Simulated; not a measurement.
# Nb3Mn3Ge3, PBE: a self-consistent calculation at fixed positions

Program: an electronic-structure code (development build), plane waves with its own PAW datasets. The cell matches entry 1008964 of the Crystallography Open Database, at 1.002 times its volume per atom.

## Input

Lengths are in Å, energies in eV and positions fractional. Keys for the starting density, mixing and convergence are left out.

```yaml
crystal:
  lattice:
    - [6.543682, 0.0, 0.0]
    - [-3.271841, 5.666999, 0.0]
    - [0.0, 0.0, 3.633044]
  atoms:
    - { symbol: Nb, position: [0.582, 0.0, 0.5] }
    - { symbol: Nb, position: [0.418, 0.418, 0.5] }
    - { symbol: Nb, position: [0.0, 0.582, 0.5] }
    - { symbol: Mn, position: [0.252, 0.0, 0.0] }
    - { symbol: Mn, position: [0.748, 0.748, 0.0] }
    - { symbol: Mn, position: [0.0, 0.252, 0.0] }
    - { symbol: Ge, position: [0.3333, 0.6667, 0.0] }
    - { symbol: Ge, position: [0.6667, 0.3333, 0.0] }
    - { symbol: Ge, position: [0.0, 0.0, 0.5] }
kpoints:
  mp_grid: { grid: [3, 3, 5], shift: [0.0, 0.0, 0.0] }
magnetization:
  spin_polarized: false
scf:
  occupations: { method: fermi_dirac }
  lower_state_search: "off"
hamiltonian:
  pseudopotentials: { kind: paw }
  xc: pbe
basis:
  ecutwfc: 420
```

## Result

- Free energy: -38241.0204 eV per cell, -4249.0023 eV per atom (its zero depends on the PAW datasets)
- Energy extrapolated to zero smearing: -38240.8661 eV per cell
- Valence electrons: 126
- k-points at the start of the run: 12
- Spin: not polarised

Electrons near each atom are the smooth valence density's integral over a sphere (radii in Å: Nb 1.40, Mn 1.40, Ge 1.40). The spheres may overlap, only waves up to 11 Å⁻¹ are summed, and the values aren't ionic charges.

| Atom | Electrons |
|---|---|
| Nb 1 | 11.33 |
| Nb 2 | 11.33 |
| Nb 3 | 11.33 |
| Mn 4 | 14.80 |
| Mn 5 | 14.80 |
| Mn 6 | 14.80 |
| Ge 7 | 13.59 |
| Ge 8 | 13.59 |
| Ge 9 | 13.58 |

Long-wave Fourier components of the smooth valence density, as its integral over the cell times exp(-iG·r), in electrons:

| h k l | d, Å | Re | Im |
|---|---|---|---|
| 1 0 0 | 5.667 | 5.22 | 0.00 |
| 0 1 0 | 5.667 | 5.22 | 0.00 |
| 1 -1 0 | 5.667 | 5.21 | 0.00 |
| 0 0 1 | 3.633 | 21.0 | 0.00 |
| 1 1 0 | 3.272 | 10.1 | -8.64 |
| 2 -1 0 | 3.272 | 10.1 | 8.64 |
| 1 -2 0 | 3.272 | 10.1 | -8.64 |
| 0 1 1 | 3.058 | -4.18 | 0.00 |
| 0 1 -1 | 3.058 | -4.18 | 0.00 |
| 1 0 1 | 3.058 | -4.18 | 0.00 |
| 1 0 -1 | 3.058 | -4.18 | 0.00 |
| 1 -1 1 | 3.058 | -4.19 | 0.00 |
| 1 -1 -1 | 3.058 | -4.19 | 0.00 |
| 2 0 0 | 2.833 | 2.73 | 0.00 |

This state isn't known to be the ground state.
